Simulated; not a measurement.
# Au2Br6Cs2, a composed functional: a self-consistent calculation at fixed positions

Program: an electronic-structure code (development build), plane waves with its own PAW datasets. The cell is a known structure type with other elements put in, then strained and with its atoms displaced. It was generated, and needn't be a real material.

## Input

Lengths are in Å, energies in eV and positions fractional. Keys for the starting density, mixing and convergence are left out.

```yaml
crystal:
  lattice:
    - [-0.040578, 7.586461, -0.081131]
    - [7.647208, -0.040578, -0.056216]
    - [3.844344, 3.832155, -5.71083]
  atoms:
    - { symbol: Au, position: [0.989068, 0.988449, 0.002312] }
    - { symbol: Au, position: [0.501732, 0.487967, 0.007574] }
    - { symbol: Br, position: [0.229148, 0.231946, 0.995724] }
    - { symbol: Br, position: [0.214715, 0.766393, 0.013851] }
    - { symbol: Br, position: [0.76525, 0.778773, 0.012082] }
    - { symbol: Br, position: [0.76524, 0.221095, 0.017394] }
    - { symbol: Br, position: [0.721563, 0.695013, 0.592823] }
    - { symbol: Br, position: [0.292331, 0.289828, 0.406338] }
    - { symbol: Cs, position: [0.754867, 0.27442, 0.489068] }
    - { symbol: Cs, position: [0.282206, 0.755645, 0.473943] }
kpoints:
  mp_grid: { grid: [3, 3, 3], shift: [0.0, 0.5, 0.0] }
magnetization:
  spin_polarized: false
scf:
  occupations: { method: fermi_dirac }
  lower_state_search: "off"
hamiltonian:
  pseudopotentials: { kind: paw }
  xc: { exchange: r2scan, correlation: pbe }
basis:
  ecutwfc: 500
```

## Result

- Free energy: -54458.7333 eV per cell, -5445.8733 eV per atom (its zero depends on the PAW datasets)
- Energy extrapolated to zero smearing: -54458.7311 eV per cell
- Valence electrons: 98
- k-points at the start of the run: 14
- Spin: not polarised

Electrons near each atom are the smooth valence density's integral over a sphere (radii in Å: Au 1.40, Br 1.40, Cs 1.40). The spheres may overlap, only waves up to 11 Å⁻¹ are summed, and the values aren't ionic charges.

| Atom | Electrons |
|---|---|
| Au 1 | 18.01 |
| Au 2 | 18.05 |
| Br 3 | 6.12 |
| Br 4 | 6.17 |
| Br 5 | 6.31 |
| Br 6 | 6.15 |
| Br 7 | 6.26 |
| Br 8 | 6.35 |
| Cs 9 | 6.69 |
| Cs 10 | 6.69 |

Long-wave Fourier components of the smooth valence density, as its integral over the cell times exp(-iG·r), in electrons:

| h k l | d, Å | Re | Im |
|---|---|---|---|
| 0 1 1 | 6.373 | 1.84 | 0.10 |
| 1 0 1 | 6.357 | 0.18 | 1.93 |
| 0 1 0 | 6.286 | -0.92 | -0.15 |
| 1 0 0 | 6.233 | -0.67 | 1.69 |
| 0 0 1 | 5.641 | 32.8 | -3.84 |
| 1 -1 0 | 5.414 | 31.2 | -1.87 |
| 1 1 1 | 5.356 | 31.0 | 3.97 |
| 1 1 2 | 3.934 | 30.8 | 1.02 |
| 1 -1 1 | 3.915 | 30.6 | 0.12 |
| 1 -1 -1 | 3.897 | 29.7 | -1.29 |
| 1 1 0 | 3.836 | 29.2 | 1.93 |
| 0 2 1 | 3.823 | 28.8 | 4.25 |
| 2 0 1 | 3.792 | 28.5 | -1.27 |
| 1 0 2 | 3.398 | 8.58 | 1.45 |

This state isn't known to be the ground state.
